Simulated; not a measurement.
# ZnO4C4H4, PBE: a self-consistent calculation at fixed positions

Program: an electronic-structure code (development build), plane waves with its own PAW datasets. The cell is disordered. It was generated, and needn't be a real material.

## Input

Lengths are in Å, energies in eV and positions fractional. Keys for the starting density, mixing and convergence are left out.

```yaml
crystal:
  lattice:
    - [4.940634, -0.18768, -0.502894]
    - [1.477051, 5.432839, 0.314942]
    - [-0.750608, 0.376417, 5.582277]
  atoms:
    - { symbol: Zn, position: [0.722576, 0.888381, 0.912351] }
    - { symbol: O, position: [0.645443, 0.727734, 0.41128] }
    - { symbol: O, position: [0.2547, 0.153332, 0.03504] }
    - { symbol: C, position: [0.02893, 0.408414, 0.642714] }
    - { symbol: C, position: [0.514938, 0.316127, 0.551168] }
    - { symbol: H, position: [0.467536, 0.495452, 0.19136] }
    - { symbol: H, position: [0.150928, 0.03305, 0.705731] }
    - { symbol: H, position: [0.214247, 0.818931, 0.226158] }
    - { symbol: H, position: [0.341409, 0.508025, 0.89009] }
    - { symbol: C, position: [0.88316, 0.130646, 0.358575] }
    - { symbol: C, position: [0.772297, 0.373891, 0.955748] }
    - { symbol: O, position: [0.092351, 0.512495, 0.252672] }
    - { symbol: O, position: [0.276447, 0.724885, 0.581103] }
kpoints:
  mp_grid: { grid: [4, 4, 4], shift: [0.5, 0.5, 0.5] }
magnetization:
  spin_polarized: false
scf:
  occupations: { method: fermi_dirac }
  lower_state_search: "off"
hamiltonian:
  pseudopotentials: { kind: paw }
  xc: pbe
basis:
  ecutwfc: 420
```

## Result

- Free energy: -6613.4762 eV per cell, -508.7289 eV per atom (its zero depends on the PAW datasets)
- Energy extrapolated to zero smearing: -6613.3472 eV per cell
- Valence electrons: 56
- k-points at the start of the run: 32
- Spin: not polarised

Electrons near each atom are the smooth valence density's integral over a sphere (radii in Å: Zn 1.40, O 0.95, C 1.06, H 0.66). The spheres may overlap, only waves up to 11 Å⁻¹ are summed, and the values aren't ionic charges.

| Atom | Electrons |
|---|---|
| Zn 1 | 10.54 |
| O 2 | 5.18 |
| O 3 | 5.22 |
| C 4 | 2.88 |
| C 5 | 2.88 |
| H 6 | 0.38 |
| H 7 | 0.40 |
| H 8 | 0.35 |
| H 9 | 0.41 |
| C 10 | 2.87 |
| C 11 | 2.94 |
| O 12 | 5.22 |
| O 13 | 5.20 |

Long-wave Fourier components of the smooth valence density, as its integral over the cell times exp(-iG·r), in electrons:

| h k l | d, Å | Re | Im |
|---|---|---|---|
| 0 1 0 | 5.446 | -0.56 | 4.55 |
| 0 0 1 | 5.431 | 1.50 | 0.18 |
| 1 0 0 | 4.682 | 0.48 | 3.29 |
| 0 1 1 | 4.155 | 7.06 | -0.12 |
| 1 0 -1 | 4.116 | 4.17 | 8.55 |
| 1 1 0 | 4.081 | -8.82 | 1.61 |
| 0 1 -1 | 3.596 | 10.3 | -9.02 |
| 1 1 -1 | 3.468 | -8.48 | 1.00 |
| 1 -1 0 | 3.184 | 1.82 | 10.6 |
| 1 0 1 | 3.162 | -1.92 | 1.43 |
| 1 -1 -1 | 3.126 | 6.93 | -0.79 |
| 1 1 1 | 3.090 | -11.3 | 4.28 |
| 0 2 0 | 2.723 | -3.39 | 4.06 |
| 0 0 2 | 2.715 | 8.19 | 5.28 |

This state isn't known to be the ground state.
